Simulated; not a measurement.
# CNOH5, PBE: a self-consistent calculation at fixed positions

Program: an electronic-structure code (development build), plane waves with its own PAW datasets. The system is an isolated atom, molecule or cluster in a periodic box.

## Input

Lengths are in Å, energies in eV and positions fractional. Keys for the starting density, mixing and convergence are left out.

```yaml
crystal:
  lattice:
    - [12.731218, 0.0, 0.0]
    - [0.0, 13.262845, 0.0]
    - [0.0, 0.0, 12.74469]
  atoms:
    - { symbol: C, position: [0.476765401, 0.458395814, 0.530367621] }
    - { symbol: "N", position: [0.529201813, 0.498937374, 0.442688105] }
    - { symbol: O, position: [0.536005117, 0.607987347, 0.446407736] }
    - { symbol: H, position: [0.519013726, 0.49194296, 0.602457762] }
    - { symbol: H, position: [0.469408365, 0.382010983, 0.535537779] }
    - { symbol: H, position: [0.39796292, 0.48836479, 0.534345115] }
    - { symbol: H, position: [0.60203708, 0.471929414, 0.448655986] }
    - { symbol: H, position: [0.586570092, 0.617989017, 0.397542238] }
kpoints:
  mp_grid: { grid: [1, 1, 1], shift: [0.0, 0.0, 0.0] }
magnetization:
  spin_polarized: false
scf:
  occupations: { method: fixed }
  lower_state_search: "off"
hamiltonian:
  pseudopotentials: { kind: paw }
  xc: pbe
basis:
  ecutwfc: 420
```

## Result

- Free energy: -1279.9123 eV per cell, -159.9890 eV per atom (its zero depends on the PAW datasets)
- Valence electrons: 20
- k-points at the start of the run: 1
- Spin: not polarised

Electrons near each atom are the smooth valence density's integral over a sphere (radii in Å: C 1.06, N 1.02, O 0.95, H 0.66). The spheres may overlap, only waves up to 11 Å⁻¹ are summed, and the values aren't ionic charges.

| Atom | Electrons |
|---|---|
| C 1 | 4.85 |
| N 2 | 5.53 |
| O 3 | 5.95 |
| H 4 | 0.82 |
| H 5 | 0.96 |
| H 6 | 0.89 |
| H 7 | 1.02 |
| H 8 | 1.24 |

Long-wave Fourier components of the smooth valence density, as its integral over the cell times exp(-iG·r), in electrons:

| h k l | d, Å | Re | Im |
|---|---|---|---|
| 0 1 0 | 13.263 | -17.6 | 2.45 |
| 0 0 1 | 12.745 | -18.3 | -2.82 |
| 1 0 0 | 12.731 | -18.8 | 1.95 |
| 0 1 1 | 9.190 | 17.9 | 0.12 |
| 0 1 -1 | 9.190 | 14.3 | -4.46 |
| 1 1 0 | 9.184 | 15.2 | -3.88 |
| 1 -1 0 | 9.184 | 17.8 | 0.73 |
| 1 0 1 | 9.007 | 18.5 | 0.95 |
| 1 0 -1 | 9.007 | 15.9 | -4.33 |
| 1 1 1 | 7.451 | -16.7 | 1.58 |
| 1 1 -1 | 7.451 | -11.1 | 5.24 |
| 1 -1 1 | 7.451 | -15.7 | -3.14 |
| 1 -1 -1 | 7.451 | -16.9 | 1.78 |
| 0 2 0 | 6.631 | 11.7 | -3.13 |

This state isn't known to be the ground state.
